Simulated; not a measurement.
# Li3LaBr2, a composed functional: a self-consistent calculation at fixed positions

Program: an electronic-structure code (development build), plane waves with its own PAW datasets. The cell is a known structure type with other elements put in, at an estimated volume. It was generated, and needn't be a real material.

## Input

Lengths are in Å, energies in eV and positions fractional. Keys for the starting density, mixing and convergence are left out.

```yaml
crystal:
  lattice:
    - [4.653654, 0.0, 0.0]
    - [-2.326827, 4.030187, 0.0]
    - [0.0, 0.0, 7.46713]
  atoms:
    - { symbol: Li, position: [0.3333, 0.6667, 0.646] }
    - { symbol: Li, position: [0.6667, 0.3333, 0.354] }
    - { symbol: Li, position: [0.0, 0.0, 0.5] }
    - { symbol: La, position: [0.0, 0.0, 0.0] }
    - { symbol: Br, position: [0.3333, 0.6667, 0.25575] }
    - { symbol: Br, position: [0.6667, 0.3333, 0.74425] }
kpoints:
  mp_grid: { grid: [5, 5, 3], shift: [0.0, 0.0, 0.0] }
magnetization:
  spin_polarized: false
scf:
  occupations: { method: fermi_dirac }
  lower_state_search: "off"
hamiltonian:
  pseudopotentials: { kind: paw }
  xc: { exchange: r2scan, correlation: pbe }
basis:
  ecutwfc: 500
```

## Result

- Free energy: -12467.6303 eV per cell, -2077.9384 eV per atom (its zero depends on the PAW datasets)
- Energy extrapolated to zero smearing: -12467.5559 eV per cell
- Valence electrons: 34
- k-points at the start of the run: 24
- Spin: not polarised

Electrons near each atom are the smooth valence density's integral over a sphere (radii in Å: Li 1.40, La 1.40, Br 1.40). The spheres may overlap, only waves up to 11 Å⁻¹ are summed, and the values aren't ionic charges.

| Atom | Electrons |
|---|---|
| Li 1 | 2.51 |
| Li 2 | 2.51 |
| Li 3 | 2.52 |
| La 4 | 8.20 |
| Br 5 | 6.11 |
| Br 6 | 6.11 |

Long-wave Fourier components of the smooth valence density, as its integral over the cell times exp(-iG·r), in electrons:

| h k l | d, Å | Re | Im |
|---|---|---|---|
| 0 0 1 | 7.467 | 2.81 | 0.00 |
| 0 1 0 | 4.030 | 1.72 | 0.00 |
| 1 0 0 | 4.030 | 1.72 | 0.00 |
| 1 -1 0 | 4.030 | 1.71 | 0.00 |
| 0 0 2 | 3.734 | -1.51 | 0.00 |
| 0 1 1 | 3.547 | 8.04 | 0.00 |
| 0 1 -1 | 3.547 | 0.73 | 0.00 |
| 1 0 1 | 3.547 | 0.73 | 0.00 |
| 1 0 -1 | 3.547 | 8.04 | 0.00 |
| 1 -1 1 | 3.547 | 8.04 | 0.00 |
| 1 -1 -1 | 3.547 | 0.74 | 0.00 |
| 0 1 2 | 2.739 | 10.2 | 0.00 |
| 0 1 -2 | 2.739 | 5.34 | 0.00 |
| 1 0 2 | 2.739 | 5.34 | 0.00 |

This state isn't known to be the ground state.
